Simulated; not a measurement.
# CoCl2, a composed functional: a self-consistent calculation at fixed positions

Program: an electronic-structure code (development build), plane waves with its own PAW datasets. The cell is strained, with displaced atoms. It was generated, and needn't be a real material.

## Input

Lengths are in Å, energies in eV and positions fractional. Keys for the starting density, mixing and convergence are left out.

```yaml
crystal:
  lattice:
    - [1.775062, 3.010521, -0.057664]
    - [-1.807156, 3.029051, -0.010957]
    - [-1.87303, 0.950907, 5.795049]
  atoms:
    - { symbol: Co, position: [0.017182, 0.04737, 0.945466], spin: 3.0 }
    - { symbol: Cl, position: [0.257352, 0.559571, 0.732069] }
    - { symbol: Cl, position: [0.824484, 0.539357, 0.231691] }
kpoints:
  mp_grid: { grid: [6, 6, 3], shift: [0, 0, 0] }
magnetization:
  spin_polarized: true
scf:
  occupations: { method: fermi_dirac }
hamiltonian:
  pseudopotentials: { kind: paw }
  xc:
    exchange: pbe
    correlation: pbe
    exx: { coeff: 0.247, omega: 0.119 }
basis:
  ecutwfc: 420
```

## Result

- Free energy: -7287.8769 eV per cell, -2429.2923 eV per atom (its zero depends on the PAW datasets)
- Energy extrapolated to zero smearing: -7287.8769 eV per cell
- Valence electrons: 31
- k-points at the start of the run: 56
- Spin: collinear
- Total spin moment of the cell: about 3.0 μB

Electrons near each atom are the smooth valence density's integral over a sphere (radii in Å: Co 1.39, Cl 1.28). The spheres may overlap, only waves up to 11 Å⁻¹ are summed, and the values aren't ionic charges. The spin moments are the program's own, from other spheres that don't overlap.

| Atom | Electrons | Spin moment, μB |
|---|---|---|
| Co 1 | 16.01 | 2.67 |
| Cl 2 | 6.32 | 0.10 |
| Cl 3 | 6.22 | 0.10 |

Long-wave Fourier components of the smooth valence density, as its integral over the cell times exp(-iG·r), in electrons:

| h k l | d, Å | Re | Im |
|---|---|---|---|
| 0 0 1 | 5.780 | 14.4 | 5.03 |
| 0 1 1 | 3.053 | 12.0 | 0.66 |
| 1 0 0 | 3.001 | 13.7 | -1.70 |
| 1 1 0 | 2.986 | 10.5 | -4.30 |
| 1 0 -1 | 2.922 | 4.87 | -2.94 |
| 0 1 0 | 2.905 | 5.29 | -1.52 |
| 0 0 2 | 2.890 | 2.98 | 6.28 |
| 1 1 1 | 2.831 | 6.30 | 2.08 |
| 0 1 2 | 2.532 | 15.7 | 3.88 |
| 1 1 -1 | 2.505 | 12.2 | -10.8 |
| 1 0 1 | 2.464 | 15.6 | 1.93 |
| 1 0 -2 | 2.337 | 6.65 | -7.21 |
| 0 1 -1 | 2.296 | 8.71 | -6.44 |
| 1 1 2 | 2.252 | 10.6 | 2.77 |

This state isn't known to be the ground state.
